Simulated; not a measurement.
# SrGeHGa, r2SCAN: a self-consistent calculation at fixed positions

Program: an electronic-structure code (development build), plane waves with its own PAW datasets. The cell is a known structure type with other elements put in, at an estimated volume. It was generated, and needn't be a real material.

## Input

Lengths are in Å, energies in eV and positions fractional. Keys for the starting density, mixing and convergence are left out.

```yaml
crystal:
  lattice:
    - [4.365014, 0.0, 0.0]
    - [-2.182507, 3.780218, 0.0]
    - [0.0, 0.0, 5.054688]
  atoms:
    - { symbol: Sr, position: [0.0, 0.0, 0.0] }
    - { symbol: Ge, position: [0.3333, 0.6667, 0.4521] }
    - { symbol: H, position: [0.6667, 0.3333, 0.9366] }
    - { symbol: Ga, position: [0.6667, 0.3333, 0.6006] }
kpoints:
  mp_grid: { grid: [5, 5, 4], shift: [0.0, 0.0, 0.0] }
magnetization:
  spin_polarized: false
scf:
  occupations: { method: fermi_dirac }
  lower_state_search: "off"
hamiltonian:
  pseudopotentials: { kind: paw }
  xc: r2scan
basis:
  ecutwfc: 500
```

## Result

- Free energy: -11666.3743 eV per cell, -2916.5936 eV per atom (its zero depends on the PAW datasets)
- Energy extrapolated to zero smearing: -11666.3731 eV per cell
- Valence electrons: 38
- k-points at the start of the run: 33
- Spin: not polarised

Electrons near each atom are the smooth valence density's integral over a sphere (radii in Å: Sr 1.40, Ge 1.40, H 0.66, Ga 1.40). The spheres may overlap, only waves up to 11 Å⁻¹ are summed, and the values aren't ionic charges.

| Atom | Electrons |
|---|---|
| Sr 1 | 8.02 |
| Ge 2 | 12.94 |
| H 3 | 0.69 |
| Ga 4 | 12.15 |

Long-wave Fourier components of the smooth valence density, as its integral over the cell times exp(-iG·r), in electrons:

| h k l | d, Å | Re | Im |
|---|---|---|---|
| 0 0 1 | 5.055 | -12.6 | 3.37 |
| 0 1 0 | 3.780 | -5.20 | 0.01 |
| 1 0 0 | 3.780 | -5.20 | -0.01 |
| 1 -1 0 | 3.780 | -5.22 | 0.01 |
| 0 1 1 | 3.027 | 20.1 | -3.62 |
| 0 1 -1 | 3.027 | 5.18 | -0.89 |
| 1 0 1 | 3.027 | 5.18 | 0.89 |
| 1 0 -1 | 3.027 | 20.1 | 3.62 |
| 1 -1 1 | 3.027 | 20.1 | -3.62 |
| 1 -1 -1 | 3.027 | 5.19 | -0.88 |
| 0 0 2 | 2.527 | 13.7 | -2.50 |
| 1 1 0 | 2.183 | 18.5 | 0.00 |
| 1 -2 0 | 2.183 | 18.5 | 0.00 |
| 2 -1 0 | 2.183 | 18.5 | 0.00 |

This state isn't known to be the ground state.
